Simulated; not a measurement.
# La3Mg2Tl3, a composed functional: a self-consistent calculation at fixed positions

Program: an electronic-structure code (development build), plane waves with its own PAW datasets. The cell is a crystal's, with a point defect. It was generated, and needn't be a real material.

## Input

Lengths are in Å, energies in eV and positions fractional. Keys for the starting density, mixing and convergence are left out.

```yaml
crystal:
  lattice:
    - [7.934076, 0.006354, -0.004554]
    - [-3.961535, 6.885978, 0.003179]
    - [-0.002785, 0.000637, 4.864904]
  atoms:
    - { symbol: La, position: [0.439461, 0.988573, 0.005055] }
    - { symbol: La, position: [0.575338, 0.582448, 0.980889] }
    - { symbol: La, position: [0.009491, 0.434073, 0.042244] }
    - { symbol: Mg, position: [0.762507, 0.018405, 0.459651] }
    - { symbol: Mg, position: [0.257826, 0.258595, 0.544589] }
    - { symbol: Tl, position: [0.005091, 0.98972, 0.987339] }
    - { symbol: Tl, position: [0.667057, 0.331053, 0.556393] }
    - { symbol: Tl, position: [0.322209, 0.671466, 0.518344] }
kpoints:
  mp_grid: { grid: [3, 3, 4], shift: [0.0, 0.5, 0.5] }
magnetization:
  spin_polarized: false
scf:
  occupations: { method: gaussian, width: 0.2238 }
hamiltonian:
  pseudopotentials: { kind: paw }
  xc:
    exchange: { pbe: { weight: 1.0, kappa: 1.236, mu: 0.1723 } }
    correlation: { pbe: 1.0 }
basis:
  ecutwfc: 420
```

## Result

- Free energy: -56571.5145 eV per cell, -7071.4393 eV per atom (its zero depends on the PAW datasets)
- Energy extrapolated to zero smearing: -56571.4204 eV per cell
- Valence electrons: 92
- k-points at the start of the run: 18
- Spin: not polarised

Electrons near each atom are the smooth valence density's integral over a sphere (radii in Å: La 1.40, Mg 1.40, Tl 1.40). The spheres may overlap, only waves up to 11 Å⁻¹ are summed, and the values aren't ionic charges.

| Atom | Electrons |
|---|---|
| La 1 | 8.17 |
| La 2 | 8.16 |
| La 3 | 8.14 |
| Mg 4 | 8.84 |
| Mg 5 | 8.83 |
| Tl 6 | 11.31 |
| Tl 7 | 11.41 |
| Tl 8 | 11.43 |

Long-wave Fourier components of the smooth valence density, as its integral over the cell times exp(-iG·r), in electrons:

| h k l | d, Å | Re | Im |
|---|---|---|---|
| 0 1 0 | 6.889 | 2.08 | -7.88 |
| 1 0 0 | 6.880 | -6.22 | -0.53 |
| 1 -1 0 | 6.871 | 0.19 | 9.27 |
| 0 0 1 | 4.865 | -4.77 | 4.45 |
| 1 1 0 | 3.978 | 12.9 | -0.01 |
| 0 1 1 | 3.974 | 8.30 | 6.69 |
| 1 0 -1 | 3.974 | 9.64 | 4.06 |
| 0 1 -1 | 3.973 | 2.78 | 12.3 |
| 1 -1 -1 | 3.973 | 1.68 | -10.4 |
| 1 -2 0 | 3.972 | 17.8 | 6.18 |
| 1 0 1 | 3.971 | 13.6 | -3.02 |
| 1 -1 1 | 3.968 | 10.7 | -4.37 |
| 2 -1 0 | 3.967 | 12.5 | 1.60 |
| 0 2 0 | 3.445 | 9.61 | 0.42 |

This state isn't known to be the ground state.
